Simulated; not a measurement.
# Tb2Li2, PBE: a self-consistent calculation at fixed positions

Program: an electronic-structure code (development build), plane waves with its own PAW datasets. The cell is a known structure type with other elements put in, at an estimated volume. It was generated, and needn't be a real material.

## Input

Lengths are in Å, energies in eV and positions fractional. Keys for the starting density, mixing and convergence are left out.

```yaml
crystal:
  lattice:
    - [0.0, 5.52719161, 5.52719161]
    - [2.7635958, 0.0, 2.7635958]
    - [2.7635958, 2.7635958, 0.0]
  atoms:
    - { symbol: Tb, position: [0.0, 0.0, 0.0] }
    - { symbol: Tb, position: [0.5, 0.0, 0.0] }
    - { symbol: Li, position: [0.25, 0.5, 0.5] }
    - { symbol: Li, position: [0.75, 0.5, 0.5] }
kpoints:
  mp_grid: { grid: [3, 6, 6], shift: [0.0, 0.0, 0.0] }
magnetization:
  spin_polarized: true
scf:
  occupations: { method: fermi_dirac }
hamiltonian:
  pseudopotentials: { kind: paw }
  xc: pbe
basis:
  ecutwfc: 420
```

## Result

- Free energy: -20294.1478 eV per cell, -5073.5369 eV per atom (its zero depends on the PAW datasets)
- Energy extrapolated to zero smearing: -20293.9050 eV per cell
- Valence electrons: 44
- k-points at the start of the run: 56 (the crystal's symmetry wasn't imposed)
- Spin: collinear
- Total spin moment of the cell: about 14.7 μB

Electrons near each atom are the smooth valence density's integral over a sphere (radii in Å: Tb 1.40, Li 1.40). The spheres may overlap, only waves up to 11 Å⁻¹ are summed, and the values aren't ionic charges. The spin moments are the program's own, from other spheres that don't overlap.

| Atom | Electrons | Spin moment, μB |
|---|---|---|
| Tb 1 | 16.82 | 6.12 |
| Tb 2 | 16.82 | 6.12 |
| Li 3 | 3.01 | 0.27 |
| Li 4 | 3.01 | 0.27 |

Long-wave Fourier components of the smooth valence density, as its integral over the cell times exp(-iG·r), in electrons:

| h k l | d, Å | Re | Im |
|---|---|---|---|
| 2 0 0 | 3.191 | 20.3 | 0.00 |
| 2 1 1 | 3.191 | 20.3 | 0.00 |
| 0 0 1 | 3.191 | 20.3 | 0.00 |
| 0 1 0 | 3.191 | 20.3 | 0.00 |
| 2 0 1 | 2.764 | 24.9 | 0.00 |
| 2 1 0 | 2.764 | 24.9 | 0.00 |
| 0 1 1 | 2.764 | 24.9 | 0.00 |
| 4 1 1 | 1.954 | 17.8 | 0.00 |
| 2 -1 0 | 1.954 | 17.8 | 0.00 |
| 2 0 -1 | 1.954 | 17.8 | 0.00 |
| 0 1 -1 | 1.954 | 17.8 | 0.00 |
| 2 1 2 | 1.954 | 17.8 | 0.00 |
| 2 2 1 | 1.954 | 17.8 | 0.00 |
| 4 0 1 | 1.667 | 8.83 | 0.00 |

This state isn't known to be the ground state. An open f shell has many self-consistent states, and a run often ends in a higher one.
